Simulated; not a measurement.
# Br6C2H2, PBE: a self-consistent calculation at fixed positions

Program: an electronic-structure code (development build), plane waves with its own PAW datasets. The cell is disordered. It was generated, and needn't be a real material.

## Input

Lengths are in Å, energies in eV and positions fractional. Keys for the starting density, mixing and convergence are left out.

```yaml
crystal:
  lattice:
    - [6.20679, -1.053522, -0.135618]
    - [0.569281, 6.660513, -1.049058]
    - [0.242257, 1.594792, 6.39272]
  atoms:
    - { symbol: Br, position: [0.535503, 0.263217, 0.475704] }
    - { symbol: Br, position: [0.154701, 0.494634, 0.197736] }
    - { symbol: Br, position: [0.940287, 0.544122, 0.672959] }
    - { symbol: Br, position: [0.291824, 0.022142, 0.099677] }
    - { symbol: Br, position: [0.809882, 0.024357, 0.857246] }
    - { symbol: Br, position: [0.476939, 0.75529, 0.522025] }
    - { symbol: C, position: [0.881241, 0.825147, 0.282268] }
    - { symbol: C, position: [0.56658, 0.395593, 0.954525] }
    - { symbol: H, position: [0.262005, 0.726997, 0.863366] }
    - { symbol: H, position: [0.835507, 0.162338, 0.228004] }
kpoints:
  mp_grid: { grid: [3, 3, 3], shift: [0.5, 0.0, 0.5] }
magnetization:
  spin_polarized: false
scf:
  occupations: { method: fermi_dirac }
  lower_state_search: "off"
hamiltonian:
  pseudopotentials: { kind: paw }
  xc: pbe
basis:
  ecutwfc: 420
```

## Result

- Free energy: -17213.1442 eV per cell, -1721.3144 eV per atom (its zero depends on the PAW datasets)
- Energy extrapolated to zero smearing: -17212.9671 eV per cell
- Valence electrons: 52
- k-points at the start of the run: 14
- Spin: not polarised

Electrons near each atom are the smooth valence density's integral over a sphere (radii in Å: Br 1.40, C 1.06, H 0.66). The spheres may overlap, only waves up to 11 Å⁻¹ are summed, and the values aren't ionic charges.

| Atom | Electrons |
|---|---|
| Br 1 | 5.75 |
| Br 2 | 5.76 |
| Br 3 | 5.77 |
| Br 4 | 5.76 |
| Br 5 | 5.75 |
| Br 6 | 5.76 |
| C 7 | 2.77 |
| C 8 | 2.74 |
| H 9 | 0.36 |
| H 10 | 0.38 |

Long-wave Fourier components of the smooth valence density, as its integral over the cell times exp(-iG·r), in electrons:

| h k l | d, Å | Re | Im |
|---|---|---|---|
| 0 1 0 | 6.719 | -1.00 | 0.79 |
| 0 0 1 | 6.565 | -0.75 | -1.86 |
| 1 0 0 | 6.277 | -2.24 | 1.16 |
| 0 1 1 | 4.920 | 4.71 | -4.64 |
| 1 -1 0 | 4.772 | -4.41 | -1.73 |
| 1 0 -1 | 4.578 | 13.4 | -3.27 |
| 0 1 -1 | 4.499 | 5.55 | -2.48 |
| 1 0 1 | 4.496 | -3.08 | -2.72 |
| 1 1 0 | 4.421 | -1.53 | 6.23 |
| 1 -1 -1 | 4.010 | 3.47 | 1.72 |
| 1 1 1 | 3.748 | 4.30 | 2.84 |
| 1 -1 1 | 3.726 | 1.44 | -2.27 |
| 1 1 -1 | 3.591 | 0.47 | -1.42 |
| 0 2 0 | 3.359 | 4.44 | 0.63 |

This state isn't known to be the ground state.
